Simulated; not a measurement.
# B3Hf3Cd3, a composed functional: a self-consistent calculation at fixed positions

Program: an electronic-structure code (development build), plane waves with its own PAW datasets. The cell is a known structure type with other elements put in, at an estimated volume. It was generated, and needn't be a real material.

## Input

Lengths are in Å, energies in eV and positions fractional. Keys for the starting density, mixing and convergence are left out.

```yaml
crystal:
  lattice:
    - [3.473175, 6.015712, 0.0]
    - [-3.473175, 6.015712, 0.0]
    - [0.0, 0.0, 3.720887]
  atoms:
    - { symbol: B, position: [0.0, 0.0, 0.5] }
    - { symbol: Hf, position: [0.6, 0.4, 0.0] }
    - { symbol: Hf, position: [0.4, 0.0, 0.0] }
    - { symbol: Hf, position: [0.0, 0.6, 0.0] }
    - { symbol: Cd, position: [0.256, 0.744, 0.5] }
    - { symbol: Cd, position: [0.744, 0.0, 0.5] }
    - { symbol: Cd, position: [0.0, 0.256, 0.5] }
    - { symbol: B, position: [0.3333, 0.3334, 0.5] }
    - { symbol: B, position: [0.6667, 0.6666, 0.5] }
kpoints:
  mp_grid: { grid: [2, 2, 3], shift: [0, 0, 0] }
magnetization:
  spin_polarized: false
scf:
  occupations: { method: fermi_dirac }
hamiltonian:
  pseudopotentials: { kind: paw }
  xc:
    exchange: pbe
    correlation: pbe
    exx: { coeff: 0.288, omega: 0.334 }
basis:
  ecutwfc: 420
```

## Result

The hybrid ran on the mesh above. Its free energy and density were then corrected to a 3×3×5 mesh, by adding the change that a PBE run showed between the two meshes.

- Free energy: -72400.6762 eV per cell, -8044.5196 eV per atom (its zero depends on the PAW datasets)
- Valence electrons: 147
- k-points at the start of the run: 6
- Spin: not polarised

Electrons near each atom are the smooth valence density's integral over a sphere (radii in Å: B 1.15, Hf 1.40, Cd 1.40). The spheres may overlap, only waves up to 11 Å⁻¹ are summed, and the values aren't ionic charges.

| Atom | Electrons |
|---|---|
| B 1 | 4.21 |
| Hf 2 | 23.67 |
| Hf 3 | 23.66 |
| Hf 4 | 23.67 |
| Cd 5 | 19.40 |
| Cd 6 | 19.40 |
| Cd 7 | 19.40 |
| B 8 | 2.42 |
| B 9 | 2.42 |

Long-wave Fourier components of the smooth valence density, as its integral over the cell times exp(-iG·r), in electrons:

| h k l | d, Å | Re | Im |
|---|---|---|---|
| 0 1 0 | 6.016 | 2.27 | 0.00 |
| 1 0 0 | 6.016 | 2.27 | 0.00 |
| 1 1 0 | 6.016 | 2.27 | 0.00 |
| 0 0 1 | 3.721 | 7.45 | 0.00 |
| 1 2 0 | 3.473 | -35.2 | -9.55 |
| 1 -1 0 | 3.473 | -35.2 | -9.55 |
| 2 1 0 | 3.473 | -35.2 | 9.55 |
| 0 1 1 | 3.164 | -24.0 | 0.00 |
| 0 1 -1 | 3.164 | -24.0 | 0.00 |
| 1 0 1 | 3.164 | -24.0 | 0.00 |
| 1 0 -1 | 3.164 | -24.0 | 0.00 |
| 1 1 1 | 3.164 | -24.0 | 0.00 |
| 1 1 -1 | 3.164 | -24.0 | 0.00 |
| 0 2 0 | 3.008 | 14.7 | 0.00 |

This state isn't known to be the ground state.
